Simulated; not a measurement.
# VF6Rb2Tl, PBE +U: a self-consistent calculation at fixed positions

Program: an electronic-structure code (development build), plane waves with its own PAW datasets. The cell is a known structure type with other elements put in, at an estimated volume. It was generated, and needn't be a real material.

## Input

Lengths are in Å, energies in eV and positions fractional. Keys for the starting density, mixing and convergence are left out.

```yaml
crystal:
  lattice:
    - [0.0, 4.50985653, 4.50985653]
    - [4.50985653, 0.0, 4.50985653]
    - [4.50985653, 4.50985653, 0.0]
  atoms:
    - { symbol: V, position: [0.0, 0.0, 0.0] }
    - { symbol: F, position: [0.79, 0.21, 0.21] }
    - { symbol: F, position: [0.21, 0.79, 0.21] }
    - { symbol: F, position: [0.21, 0.79, 0.79] }
    - { symbol: F, position: [0.79, 0.21, 0.79] }
    - { symbol: F, position: [0.21, 0.21, 0.79] }
    - { symbol: F, position: [0.79, 0.79, 0.21] }
    - { symbol: Rb, position: [0.25, 0.25, 0.25] }
    - { symbol: Rb, position: [0.75, 0.75, 0.75] }
    - { symbol: Tl, position: [0.5, 0.5, 0.5] }
kpoints:
  mp_grid: { grid: [4, 4, 4], shift: [0.0, 0.0, 0.0] }
magnetization:
  spin_polarized: true
scf:
  occupations: { method: fermi_dirac, width: 0.0352 }
hamiltonian:
  pseudopotentials: { kind: paw }
  xc: pbe
  hubbard:
    projectors: all-electron-ortho-atomic
    sites: [{ species: V, l: d, u_eff: 5.87 }, { species: F, l: p, u_eff: 0.0 }]
    v: [{ species: [V, F], l: [d, p], v: 0.28, r_cut: 2.273 }]
basis:
  ecutwfc: 420
```

## Result

- Free energy: -25748.2548 eV per cell, -2574.8255 eV per atom (its zero depends on the PAW datasets)
- Energy extrapolated to zero smearing: -25748.2548 eV per cell
- Valence electrons: 86
- k-points at the start of the run: 36 (the crystal's symmetry wasn't imposed)
- Spin: collinear
- Total spin moment of the cell: about 2.0 μB

Electrons near each atom are the smooth valence density's integral over a sphere (radii in Å: V 1.40, F 0.96, Rb 1.40, Tl 1.40). The spheres may overlap, only waves up to 11 Å⁻¹ are summed, and the values aren't ionic charges. The spin moments are the program's own, from other spheres that don't overlap.

| Atom | Electrons | Spin moment, μB |
|---|---|---|
| V 1 | 13.38 | 1.50 |
| F 2 | 6.74 | 0.01 |
| F 3 | 6.74 | 0.01 |
| F 4 | 6.74 | 0.01 |
| F 5 | 6.74 | 0.01 |
| F 6 | 6.74 | 0.01 |
| F 7 | 6.74 | 0.01 |
| Rb 8 | 7.44 | 0.00 |
| Rb 9 | 7.44 | 0.00 |
| Tl 10 | 11.18 | 0.00 |

Long-wave Fourier components of the smooth valence density, as its integral over the cell times exp(-iG·r), in electrons:

| h k l | d, Å | Re | Im |
|---|---|---|---|
| 0 0 1 | 5.207 | 10.3 | 0.00 |
| 0 1 0 | 5.207 | 10.3 | 0.00 |
| 1 0 0 | 5.207 | 10.3 | 0.00 |
| 1 1 1 | 5.207 | 10.3 | 0.00 |
| 0 1 1 | 4.510 | 21.9 | 0.00 |
| 1 0 1 | 4.510 | 21.9 | 0.00 |
| 1 1 0 | 4.510 | 21.9 | 0.00 |
| 0 1 -1 | 3.189 | 16.3 | 0.00 |
| 1 0 -1 | 3.189 | 16.2 | 0.00 |
| 1 1 2 | 3.189 | 16.2 | 0.00 |
| 1 2 1 | 3.189 | 16.3 | 0.00 |
| 1 -1 0 | 3.189 | 16.3 | 0.00 |
| 2 1 1 | 3.189 | 16.2 | 0.00 |
| 0 1 2 | 2.720 | -0.63 | 0.00 |

This state isn't known to be the ground state.
